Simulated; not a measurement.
# Ti3CsPb, PBE0: a self-consistent calculation at fixed positions

Program: an electronic-structure code (development build), plane waves with its own PAW datasets. The cell is a known structure type with other elements put in, at an estimated volume. It was generated, and needn't be a real material.

## Input

Lengths are in Å, energies in eV and positions fractional. Keys for the starting density, mixing and convergence are left out.

```yaml
crystal:
  lattice:
    - [5.093291, 0.0, 0.0]
    - [0.0, 5.093291, 0.0]
    - [0.0, 0.0, 5.093291]
  atoms:
    - { symbol: Ti, position: [0.0, 0.5, 0.5] }
    - { symbol: Ti, position: [0.5, 0.0, 0.5] }
    - { symbol: Ti, position: [0.5, 0.5, 0.0] }
    - { symbol: Cs, position: [0.0, 0.0, 0.0] }
    - { symbol: Pb, position: [0.5, 0.5, 0.5] }
kpoints:
  mp_grid: { grid: [2, 2, 2], shift: [0, 0, 0] }
magnetization:
  spin_polarized: false
scf:
  occupations: { method: fermi_dirac, width: 0.0948 }
hamiltonian:
  pseudopotentials: { kind: paw }
  xc: pbe0
basis:
  ecutwfc: 420
```

## Result

The hybrid ran on the mesh above. Its free energy and density were then corrected to a 4×4×4 mesh, by adding the change that a PBE run showed between the two meshes.

- Free energy: -25070.4520 eV per cell, -5014.0904 eV per atom (its zero depends on the PAW datasets)
- Valence electrons: 59
- k-points at the start of the run: 4
- Spin: not polarised

Electrons near each atom are the smooth valence density's integral over a sphere (radii in Å: Ti 1.40, Cs 1.40, Pb 1.40). The spheres may overlap, only waves up to 11 Å⁻¹ are summed, and the values aren't ionic charges.

| Atom | Electrons |
|---|---|
| Ti 1 | 10.69 |
| Ti 2 | 10.69 |
| Ti 3 | 10.69 |
| Cs 4 | 6.71 |
| Pb 5 | 12.77 |

Long-wave Fourier components of the smooth valence density, as its integral over the cell times exp(-iG·r), in electrons:

| h k l | d, Å | Re | Im |
|---|---|---|---|
| 0 0 1 | 5.093 | -14.9 | 0.00 |
| 0 1 0 | 5.093 | -14.9 | 0.00 |
| 1 0 0 | 5.093 | -14.9 | 0.00 |
| 0 1 1 | 3.602 | 4.84 | 0.00 |
| 0 1 -1 | 3.602 | 4.84 | 0.00 |
| 1 0 1 | 3.602 | 4.84 | 0.00 |
| 1 0 -1 | 3.602 | 4.84 | 0.00 |
| 1 1 0 | 3.602 | 4.84 | 0.00 |
| 1 -1 0 | 3.602 | 4.84 | 0.00 |
| 1 1 1 | 2.941 | 16.6 | 0.00 |
| 1 1 -1 | 2.941 | 16.6 | 0.00 |
| 1 -1 1 | 2.941 | 16.6 | 0.00 |
| 1 -1 -1 | 2.941 | 16.6 | 0.00 |
| 0 0 2 | 2.547 | 26.8 | 0.00 |

This state isn't known to be the ground state.
